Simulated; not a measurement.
# SmTe6, PBE: a self-consistent calculation at fixed positions

Program: an electronic-structure code (development build), plane waves with its own PAW datasets. The cell is a crystal's, with a point defect. It was generated, and needn't be a real material.

## Input

Lengths are in Å, energies in eV and positions fractional. Keys for the starting density, mixing and convergence are left out.

```yaml
crystal:
  lattice:
    - [4.337785, -0.085855, -0.046019]
    - [2.423171, -12.583774, -0.081553]
    - [0.046153, -0.019825, -4.359934]
  atoms:
    - { symbol: Sm, position: [0.189142, 0.650493, 0.730159] }
    - { symbol: Te, position: [0.284325, 0.409817, 0.733462] }
    - { symbol: Te, position: [0.697805, 0.591324, 0.248087] }
    - { symbol: Te, position: [0.416975, 0.144782, 0.260225] }
    - { symbol: Te, position: [0.562495, 0.86308, 0.752182] }
    - { symbol: Te, position: [0.067772, 0.86109, 0.233934] }
    - { symbol: Te, position: [0.935808, 0.143216, 0.749348] }
kpoints:
  mp_grid: { grid: [4, 2, 4], shift: [0.5, 0.5, 0.0] }
magnetization:
  spin_polarized: false
scf:
  occupations: { method: fermi_dirac }
  lower_state_search: "off"
hamiltonian:
  pseudopotentials: { kind: paw }
  xc: pbe
basis:
  ecutwfc: 420
```

## Result

- Free energy: -50121.8609 eV per cell, -7160.2658 eV per atom (its zero depends on the PAW datasets)
- Energy extrapolated to zero smearing: -50121.4268 eV per cell
- Valence electrons: 112
- k-points at the start of the run: 16
- Spin: not polarised

Electrons near each atom are the smooth valence density's integral over a sphere (radii in Å: Sm 1.40, Te 1.40). The spheres may overlap, only waves up to 11 Å⁻¹ are summed, and the values aren't ionic charges.

| Atom | Electrons |
|---|---|
| Sm 1 | 13.69 |
| Te 2 | 13.92 |
| Te 3 | 14.09 |
| Te 4 | 13.94 |
| Te 5 | 14.01 |
| Te 6 | 14.01 |
| Te 7 | 13.94 |

Long-wave Fourier components of the smooth valence density, as its integral over the cell times exp(-iG·r), in electrons:

| h k l | d, Å | Re | Im |
|---|---|---|---|
| 0 1 0 | 12.533 | 4.05 | 11.7 |
| 0 2 0 | 6.266 | -3.63 | -12.4 |
| 0 0 1 | 4.359 | -1.99 | 11.4 |
| 1 1 0 | 4.300 | -1.42 | 7.82 |
| 1 0 0 | 4.243 | -1.74 | -12.4 |
| 0 3 0 | 4.178 | -27.4 | 5.72 |
| 0 1 1 | 4.128 | 5.82 | -4.93 |
| 0 1 -1 | 4.106 | -1.63 | 7.41 |
| 1 2 0 | 3.912 | 5.65 | -0.08 |
| 1 -1 0 | 3.786 | 7.37 | 3.12 |
| 0 2 1 | 3.593 | -10.1 | -0.53 |
| 0 2 -1 | 3.564 | 9.96 | 4.49 |
| 1 3 0 | 3.346 | -14.9 | -7.68 |
| 1 -2 0 | 3.216 | -12.0 | 5.79 |

This state isn't known to be the ground state.
